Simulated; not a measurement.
# ZrTe4Ni2Cs2, PBE: a self-consistent calculation at fixed positions

Program: an electronic-structure code (development build), plane waves with its own PAW datasets. The cell is a slab in vacuum. It was generated, and needn't be a real material.

## Input

Lengths are in Å, energies in eV and positions fractional. Keys for the starting density, mixing and convergence are left out.

```yaml
crystal:
  lattice:
    - [6.161179, 0.0, 0.0]
    - [0.031244, -6.634311, 0.0]
    - [0.0, 0.0, 21.99550581]
  atoms:
    - { symbol: Zr, position: [0.306274, 0.957308, 0.54934074] }
    - { symbol: Te, position: [0.551391, 0.195672, 0.61355742] }
    - { symbol: Te, position: [0.066546, 0.197176, 0.48164642] }
    - { symbol: Te, position: [0.548243, 0.741058, 0.47943775] }
    - { symbol: Te, position: [0.059483, 0.714106, 0.6130558] }
    - { symbol: Ni, position: [0.31749, 0.454474, 0.54671393] }
    - { symbol: Ni, position: [0.79382, 0.966682, 0.54937138] }
    - { symbol: Cs, position: [0.565264, 0.244691, 0.39230121] }
    - { symbol: Cs, position: [0.059696, 0.735848, 0.38644258] }
kpoints:
  mp_grid: { grid: [3, 3, 1], shift: [0.0, 0.5, 0.0] }
magnetization:
  spin_polarized: false
scf:
  occupations: { method: gaussian, width: 0.1346 }
  lower_state_search: "off"
hamiltonian:
  pseudopotentials: { kind: paw }
  xc: pbe
efield:
  axis: 3
  dipole_correction: true
basis:
  ecutwfc: 420
```

## Result

- Free energy: -55127.6299 eV per cell, -6125.2922 eV per atom (its zero depends on the PAW datasets)
- Energy extrapolated to zero smearing: -55127.5698 eV per cell
- Valence electrons: 130
- k-points at the start of the run: 5
- Spin: not polarised

Electrons near each atom are the smooth valence density's integral over a sphere (radii in Å: Zr 1.40, Te 1.40, Ni 1.38, Cs 1.40). The spheres may overlap, only waves up to 11 Å⁻¹ are summed, and the values aren't ionic charges.

| Atom | Electrons |
|---|---|
| Zr 1 | 10.36 |
| Te 2 | 14.20 |
| Te 3 | 14.24 |
| Te 4 | 14.27 |
| Te 5 | 14.14 |
| Ni 6 | 17.26 |
| Ni 7 | 17.44 |
| Cs 8 | 6.69 |
| Cs 9 | 6.69 |

Long-wave Fourier components of the smooth valence density, as its integral over the cell times exp(-iG·r), in electrons:

| h k l | d, Å | Re | Im |
|---|---|---|---|
| 0 0 1 | 21.995 | -114 | 20.0 |
| 0 0 2 | 10.998 | 75.4 | -33.4 |
| 0 0 3 | 7.332 | -32.0 | 36.5 |
| 0 1 0 | 6.634 | 15.1 | 2.61 |
| 0 1 1 | 6.352 | -14.3 | 1.89 |
| 0 1 -1 | 6.352 | -13.7 | -6.31 |
| 1 0 0 | 6.161 | -6.45 | -10.3 |
| 1 0 1 | 5.933 | 8.83 | 7.92 |
| 1 0 -1 | 5.933 | 3.57 | 11.5 |
| 0 1 2 | 5.681 | 11.9 | -5.67 |
| 0 1 -2 | 5.681 | 10.5 | 8.20 |
| 0 0 4 | 5.499 | 1.26 | -30.0 |
| 1 0 2 | 5.375 | -10.1 | -5.15 |
| 1 0 -2 | 5.375 | -0.70 | -11.0 |

This state isn't known to be the ground state.
